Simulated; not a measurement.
# Ag2La2Sb4, HSE06: a self-consistent calculation at fixed positions

Program: an electronic-structure code (development build), plane waves with its own PAW datasets. The cell is strained, with displaced atoms. It was generated, and needn't be a real material.

## Input

Lengths are in Å, energies in eV and positions fractional. Keys for the starting density, mixing and convergence are left out.

```yaml
crystal:
  lattice:
    - [4.399797, 0.014003, 0.003479]
    - [0.014003, 4.349266, 0.002134]
    - [0.00861, 0.00528, 10.795588]
  atoms:
    - { symbol: Ag, position: [0.745131, 0.195077, 0.999767] }
    - { symbol: Ag, position: [0.300262, 0.69331, 0.985827] }
    - { symbol: La, position: [0.277983, 0.246103, 0.770768] }
    - { symbol: La, position: [0.799114, 0.732015, 0.223316] }
    - { symbol: Sb, position: [0.266827, 0.30071, 0.340355] }
    - { symbol: Sb, position: [0.755344, 0.711483, 0.673285] }
    - { symbol: Sb, position: [0.719949, 0.245057, 0.48708] }
    - { symbol: Sb, position: [0.262441, 0.733534, 0.51122] }
kpoints:
  mp_grid: { grid: [3, 3, 1], shift: [0, 0, 0] }
magnetization:
  spin_polarized: false
scf:
  occupations: { method: fermi_dirac }
hamiltonian:
  pseudopotentials: { kind: paw }
  xc: hse06
basis:
  ecutwfc: 420
```

## Result

The hybrid ran on the mesh above. Its free energy and density were then corrected to a 4×4×2 mesh, by adding the change that a PBE run showed between the two meshes.

- Free energy: -53649.9860 eV per cell, -6706.2482 eV per atom (its zero depends on the PAW datasets)
- Valence electrons: 120
- k-points at the start of the run: 5
- Spin: not polarised

Electrons near each atom are the smooth valence density's integral over a sphere (radii in Å: Ag 1.40, La 1.40, Sb 1.40). The spheres may overlap, only waves up to 11 Å⁻¹ are summed, and the values aren't ionic charges.

| Atom | Electrons |
|---|---|
| Ag 1 | 18.03 |
| Ag 2 | 18.04 |
| La 3 | 8.20 |
| La 4 | 8.17 |
| Sb 5 | 13.45 |
| Sb 6 | 13.33 |
| Sb 7 | 13.35 |
| Sb 8 | 13.33 |

Long-wave Fourier components of the smooth valence density, as its integral over the cell times exp(-iG·r), in electrons:

| h k l | d, Å | Re | Im |
|---|---|---|---|
| 0 0 1 | 10.796 | -3.08 | 2.19 |
| 0 0 2 | 5.398 | 30.4 | 3.77 |
| 1 0 0 | 4.400 | -8.32 | 0.44 |
| 0 1 0 | 4.349 | -7.87 | 0.08 |
| 1 0 1 | 4.077 | -6.23 | 0.04 |
| 1 0 -1 | 4.072 | 3.00 | 3.78 |
| 0 1 1 | 4.035 | -5.80 | 1.61 |
| 0 1 -1 | 4.033 | 13.0 | -0.03 |
| 0 0 3 | 3.599 | 24.0 | 0.58 |
| 1 0 2 | 3.413 | 11.4 | -3.30 |
| 1 0 -2 | 3.408 | -26.4 | 2.31 |
| 0 1 2 | 3.388 | 21.8 | -2.94 |
| 0 1 -2 | 3.385 | -17.1 | -0.34 |
| 1 1 0 | 3.103 | 17.6 | 10.8 |

This state isn't known to be the ground state.
